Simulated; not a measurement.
# P8Ba6, PBE: a self-consistent calculation at fixed positions

Program: an electronic-structure code (development build), plane waves with its own PAW datasets. The cell is a slab in vacuum. It was generated, and needn't be a real material.

## Input

Lengths are in Å, energies in eV and positions fractional. Keys for the starting density, mixing and convergence are left out.

```yaml
crystal:
  lattice:
    - [7.861829, 0.0, 0.0]
    - [1.189438, -9.331279, 0.0]
    - [0.0, 0.0, 21.99637936]
  atoms:
    - { symbol: P, position: [0.594141, 0.021945, 0.6117689] }
    - { symbol: P, position: [0.723729, 0.15753, 0.41824486] }
    - { symbol: P, position: [0.299578, 0.458992, 0.49109447] }
    - { symbol: P, position: [0.85168, 0.680477, 0.38642723] }
    - { symbol: P, position: [0.927179, 0.062826, 0.45049886] }
    - { symbol: P, position: [0.24302, 0.047157, 0.43860272] }
    - { symbol: P, position: [0.738417, 0.581535, 0.46472048] }
    - { symbol: P, position: [0.490164, 0.563018, 0.51965782] }
    - { symbol: Ba, position: [0.703424, 0.290243, 0.54651337] }
    - { symbol: Ba, position: [0.586766, 0.891059, 0.46741542] }
    - { symbol: Ba, position: [0.09261, 0.762558, 0.49182254] }
    - { symbol: Ba, position: [0.029778, 0.364182, 0.4102018] }
    - { symbol: Ba, position: [0.220368, 0.129479, 0.56632332] }
    - { symbol: Ba, position: [0.766019, 0.689952, 0.61357277] }
kpoints:
  mp_grid: { grid: [3, 2, 1], shift: [0.5, 0.5, 0.0] }
magnetization:
  spin_polarized: false
scf:
  occupations: { method: cold, width: 0.0255 }
  lower_state_search: "off"
hamiltonian:
  pseudopotentials: { kind: paw }
  xc: pbe
efield:
  axis: 3
  dipole_correction: true
  amplitude: -0.203
basis:
  ecutwfc: 420
```

## Result

- Free energy: -41746.8319 eV per cell, -2981.9166 eV per atom (its zero depends on the PAW datasets)
- Energy extrapolated to zero smearing: -41746.8319 eV per cell
- Valence electrons: 100
- k-points at the start of the run: 3
- Spin: not polarised

Electrons near each atom are the smooth valence density's integral over a sphere (radii in Å: P 1.39, Ba 1.40). The spheres may overlap, only waves up to 11 Å⁻¹ are summed, and the values aren't ionic charges.

| Atom | Electrons |
|---|---|
| P 1 | 4.22 |
| P 2 | 4.86 |
| P 3 | 4.71 |
| P 4 | 4.41 |
| P 5 | 4.94 |
| P 6 | 4.38 |
| P 7 | 4.65 |
| P 8 | 4.86 |
| Ba 9 | 7.43 |
| Ba 10 | 7.44 |
| Ba 11 | 7.42 |
| Ba 12 | 7.40 |
| Ba 13 | 7.40 |
| Ba 14 | 7.35 |

Long-wave Fourier components of the smooth valence density, as its integral over the cell times exp(-iG·r), in electrons:

| h k l | d, Å | Re | Im |
|---|---|---|---|
| 0 0 1 | 21.996 | -88.8 | -1.14 |
| 0 0 2 | 10.998 | 60.7 | 3.49 |
| 0 1 0 | 9.331 | 3.87 | 0.36 |
| 0 1 1 | 8.590 | -4.85 | 2.29 |
| 0 1 -1 | 8.590 | -1.78 | -2.15 |
| 1 0 0 | 7.799 | 3.59 | 14.1 |
| 1 0 1 | 7.350 | -4.50 | -18.7 |
| 1 0 -1 | 7.350 | -0.67 | -2.21 |
| 0 0 3 | 7.332 | -28.7 | -6.66 |
| 0 1 2 | 7.115 | 3.18 | -2.97 |
| 0 1 -2 | 7.115 | 0.53 | 1.90 |
| 1 1 0 | 6.395 | -11.8 | -5.55 |
| 1 0 2 | 6.362 | 2.08 | 14.6 |
| 1 0 -2 | 6.362 | -2.15 | -10.8 |

This state isn't known to be the ground state.
